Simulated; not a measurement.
# Ga2Cl5, LDA: a self-consistent calculation at fixed positions

Program: an electronic-structure code (development build), plane waves with its own PAW datasets. The cell is a crystal's, with a point defect. It was generated, and needn't be a real material.

## Input

Lengths are in Å, energies in eV and positions fractional. Keys for the starting density, mixing and convergence are left out.

```yaml
crystal:
  lattice:
    - [6.404179, -0.009974, -0.040519]
    - [-3.210727, 5.417698, 0.087305]
    - [-3.239974, 1.876107, 5.513181]
  atoms:
    - { symbol: Ga, position: [0.00183, 0.004344, 0.004931] }
    - { symbol: Ga, position: [0.497116, 0.504017, 0.491484] }
    - { symbol: Cl, position: [0.14323, 0.644168, 0.242327] }
    - { symbol: Cl, position: [0.350994, 0.246485, 0.254441] }
    - { symbol: Cl, position: [0.751489, 0.859557, 0.250277] }
    - { symbol: Cl, position: [0.861899, 0.358636, 0.743244] }
    - { symbol: Cl, position: [0.645973, 0.74735, 0.754651] }
kpoints:
  mp_grid: { grid: [4, 4, 4], shift: [0.0, 0.0, 0.0] }
magnetization:
  spin_polarized: false
scf:
  occupations: { method: fermi_dirac }
  lower_state_search: "off"
hamiltonian:
  pseudopotentials: { kind: paw }
  xc: lda
total_charge: 1
basis:
  ecutwfc: 420
```

## Result

- Free energy: -12641.7819 eV per cell, -1805.9688 eV per atom (its zero depends on the PAW datasets)
- Energy extrapolated to zero smearing: -12641.7790 eV per cell
- Valence electrons: 60
- k-points at the start of the run: 36
- Spin: not polarised

Electrons near each atom are the smooth valence density's integral over a sphere (radii in Å: Ga 1.40, Cl 1.28). The spheres may overlap, only waves up to 11 Å⁻¹ are summed, and the values aren't ionic charges.

| Atom | Electrons |
|---|---|
| Ga 1 | 11.90 |
| Ga 2 | 11.84 |
| Cl 3 | 6.12 |
| Cl 4 | 6.13 |
| Cl 5 | 6.15 |
| Cl 6 | 6.10 |
| Cl 7 | 6.09 |

Long-wave Fourier components of the smooth valence density, as its integral over the cell times exp(-iG·r), in electrons:

| h k l | d, Å | Re | Im |
|---|---|---|---|
| 0 0 1 | 5.469 | 0.05 | -6.75 |
| 1 -1 -1 | 5.268 | 3.32 | 5.21 |
| 1 0 0 | 5.221 | 0.42 | 5.19 |
| 0 1 0 | 5.102 | -3.32 | 4.43 |
| 0 1 1 | 4.569 | 22.6 | -3.25 |
| 1 0 -1 | 4.567 | 32.1 | -0.32 |
| 1 -1 0 | 4.530 | 22.8 | 3.90 |
| 1 -1 -2 | 3.330 | 17.1 | -3.40 |
| 1 0 1 | 3.292 | 10.2 | 0.18 |
| 0 1 -1 | 3.231 | 17.1 | 2.37 |
| 2 -1 -1 | 3.202 | 11.9 | -1.47 |
| 1 -2 -1 | 3.147 | 7.31 | 4.77 |
| 1 1 0 | 3.139 | 11.3 | 1.71 |
| 0 1 2 | 2.837 | 1.90 | -3.67 |

This state isn't known to be the ground state.
